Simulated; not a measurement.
# ErZn5, a composed functional: a self-consistent calculation at fixed positions

Program: an electronic-structure code (development build), plane waves with its own PAW datasets. The cell is strained, with displaced atoms. It was generated, and needn't be a real material.

## Input

Lengths are in Å, energies in eV and positions fractional. Keys for the starting density, mixing and convergence are left out.

```yaml
crystal:
  lattice:
    - [2.776627, 4.568415, 0.083729]
    - [-2.724889, 4.538544, 0.041382]
    - [0.032892, 0.056105, 4.001506]
  atoms:
    - { symbol: Er, position: [0.98755, 0.006679, 0.001145] }
    - { symbol: Zn, position: [0.323051, 0.266404, 0.076564] }
    - { symbol: Zn, position: [0.67953, 0.705312, 0.0363] }
    - { symbol: Zn, position: [0.505702, 0.50169, 0.51418] }
    - { symbol: Zn, position: [0.561065, 0.960007, 0.507756] }
    - { symbol: Zn, position: [0.019686, 0.477502, 0.554306] }
kpoints:
  mp_grid: { grid: [4, 4, 5], shift: [0.5, 0.5, 0.5] }
magnetization:
  spin_polarized: false
scf:
  occupations: { method: gaussian, width: 0.1786 }
  lower_state_search: standard
hamiltonian:
  pseudopotentials: { kind: paw }
  xc: { exchange: r2scan, correlation: pbe }
basis:
  ecutwfc: 500
```

## Result

- Free energy: -28720.6226 eV per cell, -4786.7704 eV per atom (its zero depends on the PAW datasets)
- Energy extrapolated to zero smearing: -28720.4859 eV per cell
- Valence electrons: 82
- k-points at the start of the run: 40
- Spin: not polarised

Electrons near each atom are the smooth valence density's integral over a sphere (radii in Å: Er 1.40, Zn 1.40). The spheres may overlap, only waves up to 11 Å⁻¹ are summed, and the values aren't ionic charges.

| Atom | Electrons |
|---|---|
| Er 1 | 19.93 |
| Zn 2 | 11.56 |
| Zn 3 | 11.68 |
| Zn 4 | 11.37 |
| Zn 5 | 11.70 |
| Zn 6 | 11.50 |

Long-wave Fourier components of the smooth valence density, as its integral over the cell times exp(-iG·r), in electrons:

| h k l | d, Å | Re | Im |
|---|---|---|---|
| 1 0 0 | 4.731 | -0.44 | 4.45 |
| 0 1 0 | 4.686 | 3.72 | 0.10 |
| 1 1 0 | 4.552 | -8.34 | 0.04 |
| 0 0 1 | 4.000 | 6.47 | -2.23 |
| 1 0 1 | 3.097 | 14.6 | 3.60 |
| 1 1 1 | 3.047 | 10.9 | 0.65 |
| 0 1 1 | 3.044 | 17.9 | -3.60 |
| 0 1 -1 | 3.041 | 21.5 | 1.12 |
| 1 0 -1 | 3.013 | 17.6 | -4.77 |
| 1 1 -1 | 2.964 | 8.96 | -3.66 |
| 1 -1 0 | 2.750 | 22.8 | 6.87 |
| 2 1 0 | 2.669 | 18.3 | 0.15 |
| 1 2 0 | 2.645 | 16.7 | 2.65 |
| 2 0 0 | 2.365 | 22.4 | -5.31 |

This state isn't known to be the ground state.
